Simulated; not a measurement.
# CH3, PBE: a self-consistent calculation at fixed positions

Program: an electronic-structure code (development build), plane waves with its own PAW datasets. The system is an isolated atom, molecule or cluster in a periodic box.

## Input

Lengths are in Å, energies in eV and positions fractional. Keys for the starting density, mixing and convergence are left out.

```yaml
crystal:
  lattice:
    - [11.523644, 0.0, 0.0]
    - [0.0, 11.049527, 0.0]
    - [0.0, 0.0, 10.354052]
  atoms:
    - { symbol: C, position: [0.479564256, 0.50693567, 0.525291664], spin: 1.0 }
    - { symbol: H, position: [0.458677468, 0.43113916, 0.474708336] }
    - { symbol: H, position: [0.573752856, 0.536877075, 0.50412289] }
    - { symbol: H, position: [0.426247144, 0.56886084, 0.485667162] }
kpoints:
  mp_grid: { grid: [1, 1, 1], shift: [0.0, 0.0, 0.0] }
magnetization:
  spin_polarized: true
scf:
  occupations: { method: fermi_dirac, width: 0.0637 }
hamiltonian:
  pseudopotentials: { kind: paw }
  xc: pbe
basis:
  ecutwfc: 420
```

## Result

- Free energy: -296.5499 eV per cell, -74.1375 eV per atom (its zero depends on the PAW datasets)
- Energy extrapolated to zero smearing: -296.5499 eV per cell
- Valence electrons: 7
- k-points at the start of the run: 1
- Spin: collinear
- Total spin moment of the cell: about 1.0 μB

Electrons near each atom are the smooth valence density's integral over a sphere (radii in Å: C 1.06, H 0.66). The spheres may overlap, only waves up to 11 Å⁻¹ are summed, and the values aren't ionic charges. The spin moments are the program's own, from other spheres that don't overlap.

| Atom | Electrons | Spin moment, μB |
|---|---|---|
| C 1 | 4.28 | 0.15 |
| H 2 | 0.97 | 0.00 |
| H 3 | 0.79 | 0.00 |
| H 4 | 0.99 | 0.00 |

Long-wave Fourier components of the smooth valence density, as its integral over the cell times exp(-iG·r), in electrons:

| h k l | d, Å | Re | Im |
|---|---|---|---|
| 1 0 0 | 11.524 | -6.51 | -0.74 |
| 0 1 0 | 11.050 | -6.54 | 0.38 |
| 0 0 1 | 10.354 | -6.62 | 0.46 |
| 1 1 0 | 7.976 | 6.09 | 0.35 |
| 1 -1 0 | 7.976 | 6.08 | 0.99 |
| 1 0 1 | 7.702 | 6.16 | 0.26 |
| 1 0 -1 | 7.702 | 6.15 | 1.14 |
| 0 1 1 | 7.555 | 6.13 | -0.81 |
| 0 1 -1 | 7.555 | 6.24 | 0.09 |
| 1 1 1 | 6.318 | -5.72 | 0.11 |
| 1 1 -1 | 6.318 | -5.81 | -0.75 |
| 1 -1 1 | 6.318 | -5.81 | -0.51 |
| 1 -1 -1 | 6.318 | -5.69 | -1.37 |
| 2 0 0 | 5.762 | 5.21 | 1.31 |

This state isn't known to be the ground state.
